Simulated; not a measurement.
# Cu2Al2S4, PBE: a self-consistent calculation at fixed positions

Program: an electronic-structure code (development build), plane waves with its own PAW datasets. The cell is disordered. It was generated, and needn't be a real material.

## Input

Lengths are in Å, energies in eV and positions fractional. Keys for the starting density, mixing and convergence are left out.

```yaml
crystal:
  lattice:
    - [5.198306, -0.729332, 0.390188]
    - [-0.252157, 5.006908, 0.224234]
    - [0.457716, 0.237841, 6.534541]
  atoms:
    - { symbol: Cu, position: [0.732428, 0.205161, 0.561751] }
    - { symbol: Cu, position: [0.594844, 0.024827, 0.03504] }
    - { symbol: Al, position: [0.272084, 0.734631, 0.424175] }
    - { symbol: Al, position: [0.107473, 0.219018, 0.160731] }
    - { symbol: S, position: [0.297711, 0.621922, 0.83771] }
    - { symbol: S, position: [0.811824, 0.700187, 0.745721] }
    - { symbol: S, position: [0.71977, 0.533042, 0.19389] }
    - { symbol: S, position: [0.192854, 0.130467, 0.715837] }
kpoints:
  mp_grid: { grid: [4, 4, 3], shift: [0.5, 0.5, 0.5] }
magnetization:
  spin_polarized: false
scf:
  occupations: { method: fermi_dirac }
  lower_state_search: "off"
hamiltonian:
  pseudopotentials: { kind: paw }
  xc: pbe
basis:
  ecutwfc: 420
```

## Result

- Free energy: -17929.4653 eV per cell, -2241.1832 eV per atom (its zero depends on the PAW datasets)
- Energy extrapolated to zero smearing: -17929.3809 eV per cell
- Valence electrons: 68
- k-points at the start of the run: 24
- Spin: not polarised

Electrons near each atom are the smooth valence density's integral over a sphere (radii in Å: Cu 1.40, Al 1.40, S 1.32). The spheres may overlap, only waves up to 11 Å⁻¹ are summed, and the values aren't ionic charges.

| Atom | Electrons |
|---|---|
| Cu 1 | 18.01 |
| Cu 2 | 18.05 |
| Al 3 | 1.57 |
| Al 4 | 1.61 |
| S 5 | 5.06 |
| S 6 | 5.02 |
| S 7 | 5.01 |
| S 8 | 5.03 |

Long-wave Fourier components of the smooth valence density, as the integral over the cell of the density times exp(-iG·r), in electrons:

| h k l | d, Å | Re | Im |
|---|---|---|---|
| 0 0 1 | 6.456 | 3.32 | 9.58 |
| 1 0 0 | 5.111 | -13.9 | 24.2 |
| 0 1 0 | 4.904 | 15.8 | -14.0 |
| 1 0 1 | 4.349 | -10.7 | -1.26 |
| 0 1 1 | 4.120 | 10.9 | 13.2 |
| 1 -1 0 | 3.950 | -24.6 | 6.43 |
| 1 0 -1 | 3.735 | -12.8 | -9.34 |
| 0 1 -1 | 3.721 | 5.65 | 11.9 |
| 1 -1 1 | 3.423 | -0.85 | 4.86 |
| 1 -1 -1 | 3.318 | 1.33 | 4.73 |
| 1 1 0 | 3.234 | 1.47 | 11.5 |
| 0 0 2 | 3.228 | 15.3 | -17.6 |
| 1 1 1 | 3.107 | -23.9 | 10.3 |
| 1 0 2 | 2.943 | 3.35 | 21.7 |

This state isn't known to be the ground state.
